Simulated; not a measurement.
# TmB2Os2, r2SCAN: a self-consistent calculation at fixed positions

Program: an electronic-structure code (development build), plane waves with its own PAW datasets. The cell is a known structure type with other elements put in, then strained and with its atoms displaced. It was generated, and needn't be a real material.

## Input

Lengths are in Å, energies in eV and positions fractional. Keys for the starting density, mixing and convergence are left out.

```yaml
crystal:
  lattice:
    - [-0.013866, 3.903409, 0.041293]
    - [3.928959, -0.013866, 0.028953]
    - [1.923774, 1.896604, -4.439772]
  atoms:
    - { symbol: Tm, position: [0.957881, 0.034325, 0.007627] }
    - { symbol: B, position: [0.396985, 0.351918, 0.264176] }
    - { symbol: B, position: [0.678687, 0.654263, 0.758856] }
    - { symbol: Os, position: [0.739342, 0.264197, 0.511972] }
    - { symbol: Os, position: [0.182693, 0.767732, 0.5579] }
kpoints:
  mp_grid: { grid: [5, 5, 4], shift: [0.5, 0.0, 0.5] }
magnetization:
  spin_polarized: false
scf:
  occupations: { method: fermi_dirac }
  lower_state_search: standard
hamiltonian:
  pseudopotentials: { kind: paw }
  xc: r2scan
basis:
  ecutwfc: 500
```

## Result

- Free energy: -36030.1707 eV per cell, -7206.0341 eV per atom (its zero depends on the PAW datasets)
- Energy extrapolated to zero smearing: -36030.0119 eV per cell
- Valence electrons: 61
- k-points at the start of the run: 50
- Spin: not polarised

Electrons near each atom are the smooth valence density's integral over a sphere (radii in Å: Tm 1.40, B 1.15, Os 1.40). The spheres may overlap, only waves up to 11 Å⁻¹ are summed, and the values aren't ionic charges.

| Atom | Electrons |
|---|---|
| Tm 1 | 21.06 |
| B 2 | 2.85 |
| B 3 | 3.36 |
| Os 4 | 15.21 |
| Os 5 | 15.41 |

Long-wave Fourier components of the smooth valence density, as its integral over the cell times exp(-iG·r), in electrons:

| h k l | d, Å | Re | Im |
|---|---|---|---|
| 0 0 1 | 4.474 | -4.90 | 4.43 |
| 0 1 0 | 3.617 | 15.2 | -3.71 |
| 1 0 0 | 3.606 | 18.4 | 6.03 |
| 0 1 1 | 3.577 | 10.7 | -3.20 |
| 1 0 1 | 3.549 | 13.6 | 4.53 |
| 1 -1 0 | 2.779 | 0.19 | 0.72 |
| 1 1 1 | 2.759 | 0.56 | 0.41 |
| 1 0 -1 | 2.395 | 10.3 | 1.96 |
| 0 1 -1 | 2.393 | 16.6 | -1.97 |
| 1 1 0 | 2.376 | 26.2 | 2.76 |
| 1 -1 -1 | 2.365 | 22.4 | 13.6 |
| 0 1 2 | 2.358 | 17.2 | -6.34 |
| 1 -1 1 | 2.356 | 25.3 | 7.44 |
| 1 0 2 | 2.346 | 12.7 | 2.03 |

This state isn't known to be the ground state.
